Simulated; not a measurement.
# O8Na6Sb2, a composed functional: a self-consistent calculation at fixed positions

Program: an electronic-structure code (development build), plane waves with its own PAW datasets. The cell is strained, with displaced atoms. It was generated, and needn't be a real material.

## Input

Lengths are in Å, energies in eV and positions fractional. Keys for the starting density, mixing and convergence are left out.

```yaml
crystal:
  lattice:
    - [5.746449, 0.004227, -0.01801]
    - [0.00481, 6.545287, 0.00783]
    - [-1.800454, 0.004755, 5.062006]
  atoms:
    - { symbol: O, position: [0.24737, 0.347349, 0.478182] }
    - { symbol: O, position: [0.782979, 0.350799, 0.046521] }
    - { symbol: O, position: [0.801001, 0.683325, 0.558187] }
    - { symbol: O, position: [0.220224, 0.644952, 0.015739] }
    - { symbol: Na, position: [0.524903, 0.389019, 0.288469] }
    - { symbol: Na, position: [0.498364, 0.572723, 0.721139] }
    - { symbol: Sb, position: [0.97814, 0.144638, 0.232197] }
    - { symbol: Sb, position: [0.023978, 0.871199, 0.747544] }
    - { symbol: O, position: [0.177684, 0.136333, 0.996827] }
    - { symbol: O, position: [0.805082, 0.136376, 0.50504] }
    - { symbol: O, position: [0.784108, 0.89551, 0.987956] }
    - { symbol: O, position: [0.22693, 0.89913, 0.485482] }
    - { symbol: Na, position: [0.518373, 0.86542, 0.260707] }
    - { symbol: Na, position: [0.475367, 0.108946, 0.711891] }
    - { symbol: Na, position: [0.011177, 0.611222, 0.285786] }
    - { symbol: Na, position: [0.993043, 0.406464, 0.741868] }
kpoints:
  mp_grid: { grid: [4, 3, 4], shift: [0.0, 0.5, 0.0] }
magnetization:
  spin_polarized: false
scf:
  occupations: { method: fermi_dirac, width: 0.0133 }
  lower_state_search: "off"
hamiltonian:
  pseudopotentials: { kind: paw }
  xc:
    exchange: { pbe: { weight: 1.0, kappa: 0.878, mu: 0.1737 } }
    correlation: pbesol
basis:
  ecutwfc: 420
```

## Result

- Free energy: -26332.8617 eV per cell, -1645.8039 eV per atom (its zero depends on the PAW datasets)
- Energy extrapolated to zero smearing: -26332.8617 eV per cell
- Valence electrons: 132
- k-points at the start of the run: 26
- Spin: not polarised

Electrons near each atom are the smooth valence density's integral over a sphere (radii in Å: O 0.95, Na 1.40, Sb 1.40). The spheres may overlap, only waves up to 11 Å⁻¹ are summed, and the values aren't ionic charges.

| Atom | Electrons |
|---|---|
| O 1 | 5.69 |
| O 2 | 5.80 |
| O 3 | 5.82 |
| O 4 | 5.61 |
| Na 5 | 8.53 |
| Na 6 | 8.45 |
| Sb 7 | 13.87 |
| Sb 8 | 13.61 |
| O 9 | 5.69 |
| O 10 | 5.68 |
| O 11 | 5.63 |
| O 12 | 5.65 |
| Na 13 | 8.53 |
| Na 14 | 8.72 |
| Na 15 | 8.77 |
| Na 16 | 8.76 |

Long-wave Fourier components of the smooth valence density, as the integral over the cell of the density times exp(-iG·r), in electrons:

| h k l | d, Å | Re | Im |
|---|---|---|---|
| 0 1 0 | 6.545 | 5.79 | -2.15 |
| 1 0 0 | 5.408 | 18.8 | 0.26 |
| 0 0 1 | 5.056 | -6.49 | -0.60 |
| 1 0 -1 | 4.537 | 2.69 | 0.75 |
| 1 1 0 | 4.174 | 7.49 | -0.07 |
| 1 -1 0 | 4.165 | 4.09 | 0.07 |
| 0 1 1 | 4.006 | -5.95 | 0.25 |
| 0 1 -1 | 3.997 | 9.45 | -1.43 |
| 1 -1 -1 | 3.729 | -14.1 | 1.39 |
| 1 1 -1 | 3.728 | 11.1 | 0.03 |
| 0 2 0 | 3.273 | 0.79 | 1.91 |
| 1 0 1 | 3.194 | 7.60 | 1.67 |
| 1 1 1 | 2.874 | -0.75 | -5.78 |
| 1 -1 1 | 2.867 | 8.09 | 9.17 |

This state isn't known to be the ground state.
